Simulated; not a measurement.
# HoClO4Bi2, PBE: a self-consistent calculation at fixed positions

Program: an electronic-structure code (development build), plane waves with its own PAW datasets. The cell is disordered. It was generated, and needn't be a real material.

## Input

Lengths are in Å, energies in eV and positions fractional. Keys for the starting density, mixing and convergence are left out.

```yaml
crystal:
  lattice:
    - [5.360694, -0.025152, 0.837315]
    - [-0.037039, 5.32412, 0.213572]
    - [-0.856122, 0.793967, 5.195212]
  atoms:
    - { symbol: Ho, position: [0.549802, 0.044546, 0.061808] }
    - { symbol: Cl, position: [0.410776, 0.68781, 0.563519] }
    - { symbol: O, position: [0.732459, 0.294098, 0.578726] }
    - { symbol: O, position: [0.184175, 0.64126, 0.227395] }
    - { symbol: O, position: [0.41034, 0.557157, 0.977619] }
    - { symbol: O, position: [0.971135, 0.87887, 0.351748] }
    - { symbol: Bi, position: [0.944878, 0.658919, 0.814334] }
    - { symbol: Bi, position: [0.191282, 0.219366, 0.534832] }
kpoints:
  mp_grid: { grid: [4, 4, 4], shift: [0.0, 0.0, 0.5] }
magnetization:
  spin_polarized: false
scf:
  occupations: { method: fermi_dirac }
  lower_state_search: "off"
hamiltonian:
  pseudopotentials: { kind: paw }
  xc: pbe
basis:
  ecutwfc: 420
```

## Result

- Free energy: -39451.7132 eV per cell, -4931.4641 eV per atom (its zero depends on the PAW datasets)
- Energy extrapolated to zero smearing: -39451.3119 eV per cell
- Valence electrons: 82
- k-points at the start of the run: 32
- Spin: not polarised

Electrons near each atom are the smooth valence density's integral over a sphere (radii in Å: Ho 1.40, Cl 1.28, O 0.95, Bi 1.40). The spheres may overlap, only waves up to 11 Å⁻¹ are summed, and the values aren't ionic charges.

| Atom | Electrons |
|---|---|
| Ho 1 | 18.73 |
| Cl 2 | 6.24 |
| O 3 | 5.39 |
| O 4 | 5.39 |
| O 5 | 5.41 |
| O 6 | 5.42 |
| Bi 7 | 12.55 |
| Bi 8 | 12.61 |

Long-wave Fourier components of the smooth valence density, as the integral over the cell of the density times exp(-iG·r), in electrons:

| h k l | d, Å | Re | Im |
|---|---|---|---|
| 1 0 0 | 5.426 | -3.91 | -5.93 |
| 0 1 0 | 5.232 | 4.55 | 3.22 |
| 0 0 1 | 5.229 | 2.29 | 2.36 |
| 0 1 1 | 4.107 | 5.51 | -2.73 |
| 1 0 -1 | 3.780 | -12.2 | 1.89 |
| 1 -1 0 | 3.773 | -11.0 | -2.09 |
| 1 1 0 | 3.759 | -9.82 | 15.3 |
| 1 0 1 | 3.750 | -20.3 | 14.6 |
| 0 1 -1 | 3.392 | 4.78 | 19.4 |
| 1 -1 -1 | 3.289 | -23.4 | -5.62 |
| 1 1 1 | 3.260 | -3.00 | 12.4 |
| 1 1 -1 | 2.880 | -16.5 | 17.3 |
| 1 -1 1 | 2.872 | -11.3 | 4.06 |
| 2 0 0 | 2.713 | 10.6 | -3.71 |

This state isn't known to be the ground state. Spin polarisation was switched off, and a magnetic state may lie much lower.
